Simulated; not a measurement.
# Sn2Zr6, a composed functional: a self-consistent calculation at fixed positions

Program: an electronic-structure code (development build), plane waves with its own PAW datasets. The cell is strained, with displaced atoms. It was generated, and needn't be a real material.

## Input

Lengths are in Å, energies in eV and positions fractional. Keys for the starting density, mixing and convergence are left out.

```yaml
crystal:
  lattice:
    - [5.617931, 0.001468, 0.002753]
    - [0.001468, 5.614428, -0.000605]
    - [0.002753, -0.000605, 5.620389]
  atoms:
    - { symbol: Sn, position: [0.976629, 0.963722, 0.026305] }
    - { symbol: Sn, position: [0.51043, 0.477342, 0.529286] }
    - { symbol: Zr, position: [0.269315, 0.022774, 0.503394] }
    - { symbol: Zr, position: [0.48801, 0.765273, 0.004613] }
    - { symbol: Zr, position: [0.74396, 0.02107, 0.433295] }
    - { symbol: Zr, position: [0.51211, 0.261801, 0.992744] }
    - { symbol: Zr, position: [0.008491, 0.487431, 0.739324] }
    - { symbol: Zr, position: [0.983326, 0.529375, 0.236925] }
kpoints:
  mp_grid: { grid: [3, 3, 3], shift: [0.5, 0.0, 0.5] }
magnetization:
  spin_polarized: false
scf:
  occupations: { method: fermi_dirac }
  lower_state_search: "off"
hamiltonian:
  pseudopotentials: { kind: paw }
  xc: { exchange: { slater: 0.7, rpbe: 0.3 }, correlation: pbe }
basis:
  ecutwfc: 420
```

## Result

- Free energy: -36255.2065 eV per cell, -4531.9008 eV per atom (its zero depends on the PAW datasets)
- Energy extrapolated to zero smearing: -36255.0285 eV per cell
- Valence electrons: 100
- k-points at the start of the run: 14
- Spin: not polarised

Electrons near each atom are the smooth valence density's integral over a sphere (radii in Å: Sn 1.40, Zr 1.40). The spheres may overlap, only waves up to 11 Å⁻¹ are summed, and the values aren't ionic charges.

| Atom | Electrons |
|---|---|
| Sn 1 | 12.53 |
| Sn 2 | 12.47 |
| Zr 3 | 10.11 |
| Zr 4 | 10.13 |
| Zr 5 | 10.25 |
| Zr 6 | 10.15 |
| Zr 7 | 10.09 |
| Zr 8 | 10.17 |

Long-wave Fourier components of the smooth valence density, as its integral over the cell times exp(-iG·r), in electrons:

| h k l | d, Å | Re | Im |
|---|---|---|---|
| 0 0 1 | 5.620 | 1.02 | -3.36 |
| 1 0 0 | 5.618 | -1.64 | 3.10 |
| 0 1 0 | 5.614 | 0.05 | -0.67 |
| 1 0 1 | 3.975 | 10.1 | -1.97 |
| 0 1 -1 | 3.973 | 1.74 | 12.5 |
| 1 1 0 | 3.972 | 3.40 | 5.10 |
| 0 1 1 | 3.972 | 7.51 | -0.73 |
| 1 0 -1 | 3.971 | 0.67 | 5.01 |
| 1 -1 0 | 3.970 | 2.05 | -4.33 |
| 1 1 1 | 3.245 | 4.68 | 2.84 |
| 1 -1 1 | 3.244 | 0.58 | 1.83 |
| 1 1 -1 | 3.243 | -2.04 | 2.83 |
| 1 -1 -1 | 3.241 | -0.92 | 0.98 |
| 0 0 2 | 2.810 | 23.8 | -2.84 |

This state isn't known to be the ground state.
